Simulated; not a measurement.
# Si2Os2Nd, PBE: a self-consistent calculation at fixed positions

Program: an electronic-structure code (development build), plane waves with its own PAW datasets. The cell is a slab in vacuum. It was generated, and needn't be a real material.

## Input

Lengths are in Å, energies in eV and positions fractional. Keys for the starting density, mixing and convergence are left out.

```yaml
crystal:
  lattice:
    - [5.595408, 0.0, 0.0]
    - [1.543754, 3.875785, 0.0]
    - [0.0, 0.0, 19.52049037]
  atoms:
    - { symbol: Si, position: [0.505844, 0.262227, 0.56456012] }
    - { symbol: Si, position: [0.80128, 0.639685, 0.43543988] }
    - { symbol: Os, position: [0.707163, 0.724314, 0.54032784] }
    - { symbol: Os, position: [0.544119, 0.305235, 0.44990093] }
    - { symbol: Nd, position: [0.168551, 0.889026, 0.50837631] }
kpoints:
  mp_grid: { grid: [4, 5, 1], shift: [0.0, 0.5, 0.0] }
magnetization:
  spin_polarized: false
scf:
  occupations: { method: fermi_dirac }
  lower_state_search: "off"
hamiltonian:
  pseudopotentials: { kind: paw }
  xc: pbe
efield:
  axis: 3
  dipole_correction: true
  amplitude: 0.144
basis:
  ecutwfc: 420
```

## Result

- Free energy: -31366.1549 eV per cell, -6273.2310 eV per atom (its zero depends on the PAW datasets)
- Energy extrapolated to zero smearing: -31365.8485 eV per cell
- Valence electrons: 54
- k-points at the start of the run: 11
- Spin: not polarised

Electrons near each atom are the smooth valence density's integral over a sphere (radii in Å: Si 1.40, Os 1.40, Nd 1.40). The spheres may overlap, only waves up to 11 Å⁻¹ are summed, and the values aren't ionic charges.

| Atom | Electrons |
|---|---|
| Si 1 | 4.06 |
| Si 2 | 3.94 |
| Os 3 | 15.27 |
| Os 4 | 14.95 |
| Nd 5 | 11.64 |

Long-wave Fourier components of the smooth valence density, as its integral over the cell times exp(-iG·r), in electrons:

| h k l | d, Å | Re | Im |
|---|---|---|---|
| 0 0 1 | 19.520 | -51.0 | -0.23 |
| 0 0 2 | 9.760 | 43.0 | 0.24 |
| 0 0 3 | 6.507 | -32.0 | 0.13 |
| 1 0 0 | 5.198 | -12.8 | 9.72 |
| 1 0 1 | 5.023 | 11.2 | -6.93 |
| 1 0 -1 | 5.023 | 12.5 | -10.7 |
| 0 0 4 | 4.880 | 20.5 | -0.84 |
| 1 0 2 | 4.588 | -7.63 | 2.77 |
| 1 0 -2 | 4.588 | -10.4 | 10.0 |
| 1 0 3 | 4.061 | 2.92 | 1.98 |
| 1 0 -3 | 4.061 | 7.28 | -8.12 |
| 0 0 5 | 3.904 | -10.4 | 1.77 |
| 0 1 0 | 3.876 | -0.49 | 5.71 |
| 1 1 0 | 3.868 | 2.78 | 2.66 |

This state isn't known to be the ground state.
